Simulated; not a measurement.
# Ag2EuSi2, PBE0: a self-consistent calculation at fixed positions

Program: an electronic-structure code (development build), plane waves with its own PAW datasets. The cell is strained, with displaced atoms. It was generated, and needn't be a real material.

## Input

Lengths are in Å, energies in eV and positions fractional. Keys for the starting density, mixing and convergence are left out.

```yaml
crystal:
  lattice:
    - [-0.083441, 4.173699, -0.036021]
    - [4.122026, -0.083441, 0.054612]
    - [1.946345, 2.093243, -5.350672]
  atoms:
    - { symbol: Ag, position: [0.725845, 0.232449, 0.517864] }
    - { symbol: Ag, position: [0.279887, 0.767414, 0.481054] }
    - { symbol: Eu, position: [0.986338, 0.982143, 0.014738], spin: 7.0 }
    - { symbol: Si, position: [0.371466, 0.383338, 0.258883] }
    - { symbol: Si, position: [0.608333, 0.610665, 0.756682] }
kpoints:
  mp_grid: { grid: [3, 3, 2], shift: [0, 0, 0] }
magnetization:
  spin_polarized: true
scf:
  occupations: { method: fermi_dirac }
hamiltonian:
  pseudopotentials: { kind: paw }
  xc: pbe0
basis:
  ecutwfc: 420
```

## Result

The hybrid ran on the mesh above. Its free energy and density were then corrected to a 5×5×4 mesh, by adding the change that a PBE run showed between the two meshes.

- Free energy: -25227.0322 eV per cell, -5045.4064 eV per atom (its zero depends on the PAW datasets)
- Valence electrons: 63
- k-points at the start of the run: 10
- Spin: collinear
- Total spin moment of the cell: about 7.0 μB

Electrons near each atom are the smooth valence density's integral over a sphere (radii in Å: Ag 1.40, Eu 1.40, Si 1.40). The spheres may overlap, only waves up to 11 Å⁻¹ are summed, and the values aren't ionic charges. The spin moments are the program's own, from other spheres that don't overlap.

| Atom | Electrons | Spin moment, μB |
|---|---|---|
| Ag 1 | 18.48 | -0.01 |
| Ag 2 | 18.49 | -0.01 |
| Eu 3 | 14.88 | 6.84 |
| Si 4 | 3.58 | -0.01 |
| Si 5 | 3.48 | -0.01 |

Long-wave Fourier components of the smooth valence density, as the integral over the cell of the density times exp(-iG·r), in electrons:

| h k l | d, Å | Re | Im |
|---|---|---|---|
| 0 0 1 | 5.358 | -19.0 | -1.40 |
| 1 0 1 | 3.909 | 10.9 | -0.14 |
| 0 1 0 | 3.879 | 12.1 | 1.27 |
| 1 0 0 | 3.865 | 4.03 | 0.93 |
| 0 1 1 | 3.811 | 9.48 | 0.31 |
| 1 -1 0 | 2.991 | -13.4 | 0.31 |
| 1 1 1 | 2.874 | -13.0 | 1.39 |
| 1 0 2 | 2.736 | 11.5 | -0.94 |
| 0 1 -1 | 2.734 | 4.54 | 1.91 |
| 1 0 -1 | 2.691 | 16.2 | 1.53 |
| 0 0 2 | 2.679 | 29.5 | -1.31 |
| 0 1 2 | 2.664 | 6.96 | -0.74 |
| 1 -1 1 | 2.647 | 31.4 | -1.38 |
| 1 -1 -1 | 2.578 | 30.3 | 0.07 |

This state isn't known to be the ground state. The atoms' spin moments are those before the correction to the finer mesh.
